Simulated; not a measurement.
# Ti4O6, PBE: a self-consistent calculation at fixed positions

Program: an electronic-structure code (development build), plane waves with its own PAW datasets. The cell is strained, with displaced atoms. It was generated, and needn't be a real material.

## Input

Lengths are in Å, energies in eV and positions fractional. Keys for the starting density, mixing and convergence are left out.

```yaml
crystal:
  lattice:
    - [5.41387212, 0.00468165, -0.00176941]
    - [2.96598606, 4.52819073, -0.00497932]
    - [2.96206774, 1.59925193, 4.22942893]
  atoms:
    - { symbol: Ti, position: [0.0839999, 0.08938726, 0.10770459] }
    - { symbol: Ti, position: [0.42476488, 0.40028736, 0.40516166] }
    - { symbol: Ti, position: [0.88109709, 0.89944441, 0.92310656] }
    - { symbol: Ti, position: [0.61322881, 0.58794334, 0.62322355] }
    - { symbol: O, position: [0.69172232, 0.79818198, 0.23030045] }
    - { symbol: O, position: [0.24820864, 0.71862962, 0.79890675] }
    - { symbol: O, position: [0.77777264, 0.25132433, 0.70771024] }
    - { symbol: O, position: [0.33411247, 0.2112136, 0.74717164] }
    - { symbol: O, position: [0.75741664, 0.28110842, 0.21138089] }
    - { symbol: O, position: [0.21273636, 0.7374636, 0.30206213] }
kpoints:
  mp_grid: { grid: [4, 4, 4], shift: [0.0, 0.0, 0.5] }
magnetization:
  spin_polarized: false
scf:
  occupations: { method: methfessel_paxton, width: 0.0522 }
  lower_state_search: "off"
hamiltonian:
  pseudopotentials: { kind: paw }
  xc: pbe
basis:
  ecutwfc: 420
```

## Result

- Free energy: -13381.6425 eV per cell, -1338.1642 eV per atom (its zero depends on the PAW datasets)
- Energy extrapolated to zero smearing: -13381.6423 eV per cell
- Valence electrons: 84
- k-points at the start of the run: 32
- Spin: not polarised

Electrons near each atom are the smooth valence density's integral over a sphere (radii in Å: Ti 1.40, O 0.95). The spheres may overlap, only waves up to 11 Å⁻¹ are summed, and the values aren't ionic charges.

| Atom | Electrons |
|---|---|
| Ti 1 | 15.53 |
| Ti 2 | 16.43 |
| Ti 3 | 16.30 |
| Ti 4 | 15.18 |
| O 5 | 6.60 |
| O 6 | 6.24 |
| O 7 | 6.53 |
| O 8 | 6.31 |
| O 9 | 6.72 |
| O 10 | 6.41 |

Long-wave Fourier components of the smooth valence density, as its integral over the cell times exp(-iG·r), in electrons:

| h k l | d, Å | Re | Im |
|---|---|---|---|
| 1 1 1 | 4.522 | -1.54 | -1.05 |
| 0 1 0 | 4.236 | 0.29 | -0.08 |
| 1 0 0 | 4.233 | -2.53 | 3.71 |
| 0 0 1 | 4.232 | 1.49 | -0.09 |
| 1 1 0 | 3.729 | 21.8 | 1.86 |
| 1 0 1 | 3.724 | 19.4 | -1.47 |
| 0 1 1 | 3.720 | 21.1 | 0.16 |
| 2 1 1 | 2.700 | -26.7 | 1.12 |
| 1 2 1 | 2.700 | -28.6 | 2.20 |
| 1 1 2 | 2.696 | -28.4 | 4.26 |
| 0 1 -1 | 2.574 | 18.0 | 3.87 |
| 1 0 -1 | 2.572 | 17.8 | 3.75 |
| 1 -1 0 | 2.572 | 16.1 | -1.17 |
| 2 2 1 | 2.320 | 2.95 | -5.37 |

This state isn't known to be the ground state.
